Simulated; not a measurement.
# Pd6Tm10, r2SCAN +U: a self-consistent calculation at fixed positions

Program: an electronic-structure code (development build), plane waves with its own PAW datasets. The cell is a known structure type with other elements put in, at an estimated volume. It was generated, and needn't be a real material.

## Input

Lengths are in Å, energies in eV and positions fractional. Keys for the starting density, mixing and convergence are left out.

```yaml
crystal:
  lattice:
    - [0.0, 7.622757, 0.0]
    - [7.622757, 0.0, 0.0]
    - [3.811379, 3.811379, -6.974241]
  atoms:
    - { symbol: Pd, position: [0.25, 0.25, 0.5] }
    - { symbol: Pd, position: [0.75, 0.75, 0.5] }
    - { symbol: Tm, position: [0.82, 0.32, 0.7] }
    - { symbol: Tm, position: [0.32, 0.48, 0.7] }
    - { symbol: Tm, position: [0.48, 0.98, 0.7] }
    - { symbol: Tm, position: [0.98, 0.82, 0.7] }
    - { symbol: Tm, position: [0.68, 0.52, 0.3] }
    - { symbol: Tm, position: [0.18, 0.68, 0.3] }
    - { symbol: Tm, position: [0.02, 0.18, 0.3] }
    - { symbol: Tm, position: [0.52, 0.02, 0.3] }
    - { symbol: Tm, position: [0.0, 0.0, 0.0] }
    - { symbol: Tm, position: [0.5, 0.5, 0.0] }
    - { symbol: Pd, position: [0.88, 0.38, 0.0] }
    - { symbol: Pd, position: [0.38, 0.12, 0.0] }
    - { symbol: Pd, position: [0.12, 0.62, 0.0] }
    - { symbol: Pd, position: [0.62, 0.88, 0.0] }
kpoints:
  mp_grid: { grid: [3, 3, 3], shift: [0.0, 0.0, 0.5] }
magnetization:
  spin_polarized: false
scf:
  occupations: { method: fermi_dirac }
hamiltonian:
  pseudopotentials: { kind: paw }
  xc: r2scan
  hubbard:
    projectors: all-electron-ortho-atomic
    sites:
      - { species: Pd, l: d, u: 4.59, j: 0.85 }
      - { species: Tm, l: f, u: 4.68, j: 0.41 }
basis:
  ecutwfc: 500
```

## Result

- Free energy: -171124.2117 eV per cell, -10695.2632 eV per atom (its zero depends on the PAW datasets)
- Energy extrapolated to zero smearing: -171123.4780 eV per cell
- Valence electrons: 338
- k-points at the start of the run: 14 (the crystal's symmetry wasn't imposed)
- Spin: not polarised

Electrons near each atom are the smooth valence density's integral over a sphere (radii in Å: Pd 1.40, Tm 1.40). The spheres may overlap, only waves up to 11 Å⁻¹ are summed, and the values aren't ionic charges.

| Atom | Electrons |
|---|---|
| Pd 1 | 17.39 |
| Pd 2 | 17.39 |
| Tm 3 | 20.83 |
| Tm 4 | 20.82 |
| Tm 5 | 20.82 |
| Tm 6 | 20.83 |
| Tm 7 | 20.82 |
| Tm 8 | 20.83 |
| Tm 9 | 20.83 |
| Tm 10 | 20.82 |
| Tm 11 | 20.86 |
| Tm 12 | 20.86 |
| Pd 13 | 17.50 |
| Pd 14 | 17.50 |
| Pd 15 | 17.50 |
| Pd 16 | 17.50 |

Eigenvalues of the Hubbard occupation matrices (for one spin):

- Pd 1 4d: 0.94 0.94 0.95 0.96 0.96
- Pd 2 4d: 0.94 0.94 0.95 0.96 0.96
- Tm 3 4f: 0.36 1.00 1.00 1.00 1.00 1.00 1.00
- Tm 4 4f: 0.36 1.00 1.00 1.00 1.00 1.00 1.00
- Tm 5 4f: 0.36 1.00 1.00 1.00 1.00 1.00 1.00
- Tm 6 4f: 0.36 1.00 1.00 1.00 1.00 1.00 1.00
- Tm 7 4f: 0.36 1.00 1.00 1.00 1.00 1.00 1.00
- Tm 8 4f: 0.36 1.00 1.00 1.00 1.00 1.00 1.00
- Tm 9 4f: 0.36 1.00 1.00 1.00 1.00 1.00 1.00
- Tm 10 4f: 0.36 1.00 1.00 1.00 1.00 1.00 1.00
- Tm 11 4f: 0.36 1.00 1.00 1.00 1.00 1.00 1.00
- Tm 12 4f: 0.36 1.00 1.00 1.00 1.00 1.00 1.00
- Pd 13 4d: 0.94 0.95 0.95 0.95 0.96
- Pd 14 4d: 0.94 0.95 0.95 0.95 0.96
- Pd 15 4d: 0.94 0.95 0.95 0.95 0.96
- Pd 16 4d: 0.94 0.95 0.95 0.95 0.96

Long-wave Fourier components of the smooth valence density, as its integral over the cell times exp(-iG·r), in electrons:

| h k l | d, Å | Re | Im |
|---|---|---|---|
| 0 0 1 | 6.974 | 23.3 | 0.00 |
| 1 -1 0 | 5.390 | 0.97 | 0.00 |
| 1 1 1 | 5.390 | 0.97 | 0.00 |
| 1 1 2 | 4.265 | -12.2 | 0.00 |
| 1 -1 1 | 4.265 | -12.2 | 0.00 |
| 1 -1 -1 | 4.265 | -12.2 | 0.00 |
| 1 1 0 | 4.265 | -12.2 | 0.00 |
| 0 2 1 | 3.811 | -9.65 | 0.00 |
| 2 0 1 | 3.811 | -9.65 | 0.00 |
| 0 0 2 | 3.487 | 2.19 | 0.00 |
| 0 2 2 | 3.345 | 33.0 | 0.00 |
| 2 0 2 | 3.345 | 33.0 | 0.00 |
| 0 2 0 | 3.345 | 33.0 | 0.00 |
| 2 0 0 | 3.345 | 33.0 | 0.00 |

This state isn't known to be the ground state.
